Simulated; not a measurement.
# Ni2Th, ωPBEh: a self-consistent calculation at fixed positions

Program: an electronic-structure code (development build), plane waves with its own PAW datasets. The cell matches entry 2310350 of the Crystallography Open Database, at 1.014 times its volume per atom.

## Input

Lengths are in Å, energies in eV and positions fractional. Keys for the starting density, mixing and convergence are left out.

```yaml
crystal:
  lattice:
    - [3.97839676, 0.0, 0.0]
    - [-1.98919838, 3.44539206, 0.0]
    - [0.0, 0.0, 3.86185786]
  atoms:
    - { symbol: Ni, position: [0.3333, 0.6667, 0.5], spin: 2.0 }
    - { symbol: Ni, position: [0.6666, 0.3333, 0.5], spin: 2.0 }
    - { symbol: Th, position: [0.0, 0.0, 0.0], spin: 0.0 }
kpoints:
  mp_grid: { grid: [3, 3, 3], shift: [0, 0, 0] }
magnetization:
  spin_polarized: true
scf:
  occupations: { method: fermi_dirac, width: 0.0733 }
hamiltonian:
  pseudopotentials: { kind: paw }
  xc: wpbeh
basis:
  ecutwfc: 420
```

## Result

The hybrid ran on the mesh above. Its free energy and density were then corrected to a 5×5×5 mesh, by adding the change that a PBE run showed between the two meshes.

- Free energy: -24899.0552 eV per cell, -8299.6851 eV per atom (its zero depends on the PAW datasets)
- Valence electrons: 48
- k-points at the start of the run: 8
- Spin: collinear
- Total spin moment of the cell: about 0.1 μB

Electrons near each atom are the smooth valence density's integral over a sphere (radii in Å: Ni 1.38, Th 1.40). The spheres may overlap, only waves up to 11 Å⁻¹ are summed, and the values aren't ionic charges. The spin moments are the program's own, from other spheres that don't overlap.

| Atom | Electrons | Spin moment, μB |
|---|---|---|
| Ni 1 | 18.00 | 0.04 |
| Ni 2 | 18.00 | 0.04 |
| Th 3 | 8.49 | -0.01 |

Long-wave Fourier components of the smooth valence density, as its integral over the cell times exp(-iG·r), in electrons:

| h k l | d, Å | Re | Im |
|---|---|---|---|
| 0 0 1 | 3.862 | -24.6 | 0.00 |
| 1 0 0 | 3.445 | -9.70 | 0.00 |
| 1 -1 0 | 3.445 | -9.70 | 0.00 |
| 0 1 0 | 3.445 | -9.69 | 0.00 |
| 1 0 1 | 2.571 | 15.2 | 0.00 |
| 1 0 -1 | 2.571 | 15.2 | 0.00 |
| 1 -1 1 | 2.571 | 15.2 | 0.00 |
| 1 -1 -1 | 2.571 | 15.2 | 0.00 |
| 0 1 1 | 2.571 | 15.2 | 0.00 |
| 0 1 -1 | 2.571 | 15.2 | 0.00 |
| 2 -1 0 | 1.989 | 21.9 | 0.01 |
| 1 1 0 | 1.989 | 21.9 | 0.01 |
| 1 -2 0 | 1.989 | 21.9 | 0.01 |
| 0 0 2 | 1.931 | 21.1 | 0.00 |

This state isn't known to be the ground state.
